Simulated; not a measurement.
# Cd3, a composed functional: a self-consistent calculation at fixed positions

Program: an electronic-structure code (development build), plane waves with its own PAW datasets. The cell is a crystal's, with a point defect. It was generated, and needn't be a real material.

## Input

Lengths are in Å, energies in eV and positions fractional. Keys for the starting density, mixing and convergence are left out.

```yaml
crystal:
  lattice:
    - [4.322943, -0.020084, 0.007194]
    - [-0.020084, 4.270954, -0.019291]
    - [0.007018, -0.018818, 4.207788]
  atoms:
    - { symbol: Cd, position: [0.986025, 0.498554, 0.477535] }
    - { symbol: Cd, position: [0.490267, 0.007988, 0.513647] }
    - { symbol: Cd, position: [0.519818, 0.53404, 0.034651] }
kpoints:
  mp_grid: { grid: [3, 3, 3], shift: [0, 0, 0] }
magnetization:
  spin_polarized: false
scf:
  occupations: { method: fermi_dirac }
hamiltonian:
  pseudopotentials: { kind: paw }
  xc:
    exchange: pbe
    correlation: pbe
    exx: { coeff: 0.269, omega: 0.124 }
basis:
  ecutwfc: 420
```

## Result

The hybrid ran on the mesh above. Its free energy and density were then corrected to a 4×4×4 mesh, by adding the change that a PBE run showed between the two meshes.

- Free energy: -24774.7742 eV per cell, -8258.2581 eV per atom (its zero depends on the PAW datasets)
- Valence electrons: 60
- k-points at the start of the run: 14
- Spin: not polarised

Electrons near each atom are the smooth valence density's integral over a sphere (radii in Å: Cd 1.40). The spheres may overlap, only waves up to 11 Å⁻¹ are summed, and the values aren't ionic charges.

| Atom | Electrons |
|---|---|
| Cd 1 | 18.73 |
| Cd 2 | 18.74 |
| Cd 3 | 18.76 |

Long-wave Fourier components of the smooth valence density, as its integral over the cell times exp(-iG·r), in electrons:

| h k l | d, Å | Re | Im |
|---|---|---|---|
| 1 0 0 | 4.323 | -16.1 | 2.46 |
| 0 1 0 | 4.271 | -15.8 | 2.47 |
| 0 0 1 | 4.208 | -16.2 | -4.37 |
| 1 -1 0 | 3.052 | -13.5 | -1.37 |
| 1 1 0 | 3.024 | -14.2 | -5.96 |
| 1 0 1 | 3.020 | -12.3 | 1.14 |
| 0 1 -1 | 3.011 | -13.5 | -2.32 |
| 1 0 -1 | 3.010 | -13.5 | 1.44 |
| 0 1 1 | 2.984 | -12.1 | 9.44 |
| 1 -1 1 | 2.481 | 34.4 | 1.35 |
| 1 -1 -1 | 2.461 | 33.8 | 5.01 |
| 1 1 -1 | 2.460 | 34.4 | -0.80 |
| 1 1 1 | 2.451 | 32.4 | -4.21 |
| 2 0 0 | 2.161 | 29.9 | 0.50 |

This state isn't known to be the ground state.
